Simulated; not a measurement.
# Ge2Bi2, PBE: a self-consistent calculation at fixed positions

Program: an electronic-structure code (development build), plane waves with its own PAW datasets. The cell is a known structure type with other elements put in, then strained and with its atoms displaced. It was generated, and needn't be a real material.

## Input

Lengths are in Å, energies in eV and positions fractional. Keys for the starting density, mixing and convergence are left out.

```yaml
crystal:
  lattice:
    - [4.082277, -0.007144, 0.016187]
    - [-2.047325, 3.421083, 0.019828]
    - [0.026362, 0.052508, 6.285007]
  atoms:
    - { symbol: Ge, position: [0.642809, 0.32118, 0.590293] }
    - { symbol: Ge, position: [0.348575, 0.680429, 0.093702] }
    - { symbol: Bi, position: [0.661099, 0.33052, 0.98101] }
    - { symbol: Bi, position: [0.355355, 0.685623, 0.463985] }
kpoints:
  mp_grid: { grid: [5, 5, 3], shift: [0.0, 0.0, 0.5] }
magnetization:
  spin_polarized: false
scf:
  occupations: { method: fermi_dirac }
  lower_state_search: "off"
hamiltonian:
  pseudopotentials: { kind: paw }
  xc: pbe
basis:
  ecutwfc: 420
```

## Result

- Free energy: -33375.7016 eV per cell, -8343.9254 eV per atom (its zero depends on the PAW datasets)
- Energy extrapolated to zero smearing: -33375.6793 eV per cell
- Valence electrons: 58
- k-points at the start of the run: 38
- Spin: not polarised

Electrons near each atom are the smooth valence density's integral over a sphere (radii in Å: Ge 1.40, Bi 1.40). The spheres may overlap, only waves up to 11 Å⁻¹ are summed, and the values aren't ionic charges.

| Atom | Electrons |
|---|---|
| Ge 1 | 13.57 |
| Ge 2 | 13.74 |
| Bi 3 | 13.39 |
| Bi 4 | 13.39 |

Long-wave Fourier components of the smooth valence density, as its integral over the cell times exp(-iG·r), in electrons:

| h k l | d, Å | Re | Im |
|---|---|---|---|
| 0 0 1 | 6.284 | 0.08 | -1.56 |
| 1 -1 0 | 3.510 | -18.6 | -0.30 |
| 1 0 0 | 3.499 | -23.1 | 0.20 |
| 0 1 0 | 3.417 | -16.8 | 0.45 |
| 0 0 2 | 3.142 | 23.6 | -12.7 |
| 1 0 1 | 3.077 | -9.84 | 0.40 |
| 1 -1 -1 | 3.066 | -12.4 | -0.13 |
| 1 -1 1 | 3.063 | 11.4 | 1.47 |
| 1 0 -1 | 3.037 | 11.7 | -0.65 |
| 0 1 1 | 3.023 | 11.5 | 0.98 |
| 0 1 -1 | 2.981 | -12.6 | 0.54 |
| 1 0 2 | 2.356 | -9.76 | 7.66 |
| 1 -1 -2 | 2.343 | -7.19 | -5.88 |
| 1 -1 2 | 2.340 | -9.37 | 4.39 |

This state isn't known to be the ground state.
